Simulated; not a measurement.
# Mg7ReDy4, PBE: a self-consistent calculation at fixed positions

Program: an electronic-structure code (development build), plane waves with its own PAW datasets. The cell is a crystal's, with a point defect. It was generated, and needn't be a real material.

## Input

Lengths are in Å, energies in eV and positions fractional. Keys for the starting density, mixing and convergence are left out.

```yaml
crystal:
  lattice:
    - [2.97103, 5.209046, -0.076525]
    - [-2.886071, 5.159994, -0.02116]
    - [-0.089761, -0.091438, 9.709059]
  atoms:
    - { symbol: Mg, position: [0.823846, 0.860229, 0.24519] }
    - { symbol: Mg, position: [0.167027, 0.665003, 0.739524] }
    - { symbol: Mg, position: [0.3232, 0.846614, 0.25342] }
    - { symbol: Mg, position: [0.163613, 0.176404, 0.740806] }
    - { symbol: Mg, position: [0.841976, 0.325081, 0.254119] }
    - { symbol: Mg, position: [0.663022, 0.169976, 0.740189] }
    - { symbol: Mg, position: [0.978933, 0.023654, 0.997208] }
    - { symbol: Re, position: [0.000151, 0.002857, 0.499619] }
    - { symbol: Dy, position: [0.343722, 0.329068, 0.04905] }
    - { symbol: Dy, position: [0.653693, 0.65369, 0.54676] }
    - { symbol: Dy, position: [0.330733, 0.334415, 0.439152] }
    - { symbol: Dy, position: [0.662071, 0.659762, 0.945998] }
kpoints:
  mp_grid: { grid: [4, 4, 2], shift: [0.5, 0.5, 0.5] }
magnetization:
  spin_polarized: false
scf:
  occupations: { method: fermi_dirac }
  lower_state_search: "off"
hamiltonian:
  pseudopotentials: { kind: paw }
  xc: pbe
basis:
  ecutwfc: 420
```

## Result

- Free energy: -66741.7208 eV per cell, -5561.8101 eV per atom (its zero depends on the PAW datasets)
- Energy extrapolated to zero smearing: -66740.1131 eV per cell
- Valence electrons: 165
- k-points at the start of the run: 16
- Spin: not polarised

Electrons near each atom are the smooth valence density's integral over a sphere (radii in Å: Mg 1.40, Re 1.40, Dy 1.40). The spheres may overlap, only waves up to 11 Å⁻¹ are summed, and the values aren't ionic charges.

| Atom | Electrons |
|---|---|
| Mg 1 | 9.01 |
| Mg 2 | 9.01 |
| Mg 3 | 9.02 |
| Mg 4 | 9.01 |
| Mg 5 | 9.05 |
| Mg 6 | 9.02 |
| Mg 7 | 9.00 |
| Re 8 | 13.30 |
| Dy 9 | 17.86 |
| Dy 10 | 17.83 |
| Dy 11 | 17.83 |
| Dy 12 | 17.85 |

Long-wave Fourier components of the smooth valence density, as its integral over the cell times exp(-iG·r), in electrons:

| h k l | d, Å | Re | Im |
|---|---|---|---|
| 0 0 1 | 9.707 | -6.35 | -0.94 |
| 1 1 0 | 5.183 | 0.51 | -1.31 |
| 1 0 0 | 5.135 | -5.66 | 0.32 |
| 0 1 0 | 5.063 | -3.76 | -4.60 |
| 0 0 2 | 4.853 | 20.9 | 0.55 |
| 1 1 -1 | 4.608 | -8.59 | 1.19 |
| 1 0 -1 | 4.587 | -0.64 | 2.52 |
| 1 1 1 | 4.537 | -0.41 | 2.01 |
| 0 1 1 | 4.502 | -6.45 | -3.71 |
| 1 0 1 | 4.492 | -7.01 | 2.14 |
| 0 1 -1 | 4.477 | 1.70 | 2.00 |
| 1 1 -2 | 3.576 | -11.4 | -0.78 |
| 1 0 -2 | 3.573 | -14.7 | 2.47 |
| 0 1 2 | 3.516 | -14.9 | -1.39 |

This state isn't known to be the ground state.
